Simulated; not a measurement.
# KBrO3ZnGeLi2, r2SCAN: a self-consistent calculation at fixed positions

Program: an electronic-structure code (development build), plane waves with its own PAW datasets. The cell is a stack of two films. It was generated, and needn't be a real material.

## Input

Lengths are in Å, energies in eV and positions fractional. Keys for the starting density, mixing and convergence are left out.

```yaml
crystal:
  lattice:
    - [4.38732, -0.037048, -0.069193]
    - [-0.201974, 5.2355, 0.069905]
    - [-0.110544, 0.089481, 7.081609]
  atoms:
    - { symbol: K, position: [0.12793, 0.357864, 0.129011] }
    - { symbol: Br, position: [0.591902, 0.840382, 0.3943] }
    - { symbol: O, position: [0.54393, 0.875437, 0.185348] }
    - { symbol: O, position: [0.518946, 0.496965, 0.415367] }
    - { symbol: O, position: [0.963717, 0.916684, 0.410494] }
    - { symbol: Zn, position: [0.703358, 0.076751, 0.786291] }
    - { symbol: Ge, position: [0.162836, 0.809148, 0.807061] }
    - { symbol: Li, position: [0.154587, 0.296473, 0.777097] }
    - { symbol: Li, position: [0.679125, 0.550839, 0.814751] }
kpoints:
  mp_grid: { grid: [4, 4, 3], shift: [0.5, 0.0, 0.0] }
magnetization:
  spin_polarized: false
scf:
  occupations: { method: fermi_dirac }
  lower_state_search: "off"
hamiltonian:
  pseudopotentials: { kind: paw }
  xc: r2scan
basis:
  ecutwfc: 500
```

## Result

- Free energy: -14071.5895 eV per cell, -1563.5099 eV per atom (its zero depends on the PAW datasets)
- Energy extrapolated to zero smearing: -14071.5561 eV per cell
- Valence electrons: 66
- k-points at the start of the run: 24
- Spin: not polarised

Electrons near each atom are the smooth valence density's integral over a sphere (radii in Å: K 1.40, Br 1.40, O 0.95, Zn 1.40, Ge 1.40, Li 1.40). The spheres may overlap, only waves up to 11 Å⁻¹ are summed, and the values aren't ionic charges.

| Atom | Electrons |
|---|---|
| K 1 | 7.86 |
| Br 2 | 8.55 |
| O 3 | 5.97 |
| O 4 | 5.59 |
| O 5 | 5.73 |
| Zn 6 | 11.29 |
| Ge 7 | 12.87 |
| Li 8 | 2.95 |
| Li 9 | 2.86 |

Long-wave Fourier components of the smooth valence density, as its integral over the cell times exp(-iG·r), in electrons:

| h k l | d, Å | Re | Im |
|---|---|---|---|
| 0 0 1 | 7.077 | 1.89 | 7.63 |
| 0 1 0 | 5.232 | 12.0 | 9.95 |
| 1 0 0 | 4.381 | -0.70 | 0.71 |
| 0 1 1 | 4.259 | -0.56 | 4.04 |
| 0 1 -1 | 4.158 | 1.06 | -12.3 |
| 1 0 -1 | 3.777 | 4.70 | -12.3 |
| 1 0 1 | 3.676 | 4.60 | 0.01 |
| 0 0 2 | 3.539 | -18.0 | 15.9 |
| 1 -1 0 | 3.438 | -2.33 | 9.12 |
| 1 1 0 | 3.285 | 6.14 | 6.70 |
| 1 -1 -1 | 3.143 | -20.1 | 15.3 |
| 1 -1 1 | 3.045 | -1.61 | -9.00 |
| 1 1 -1 | 2.987 | 2.53 | -14.3 |
| 1 1 1 | 2.972 | -15.2 | 12.6 |

This state isn't known to be the ground state.
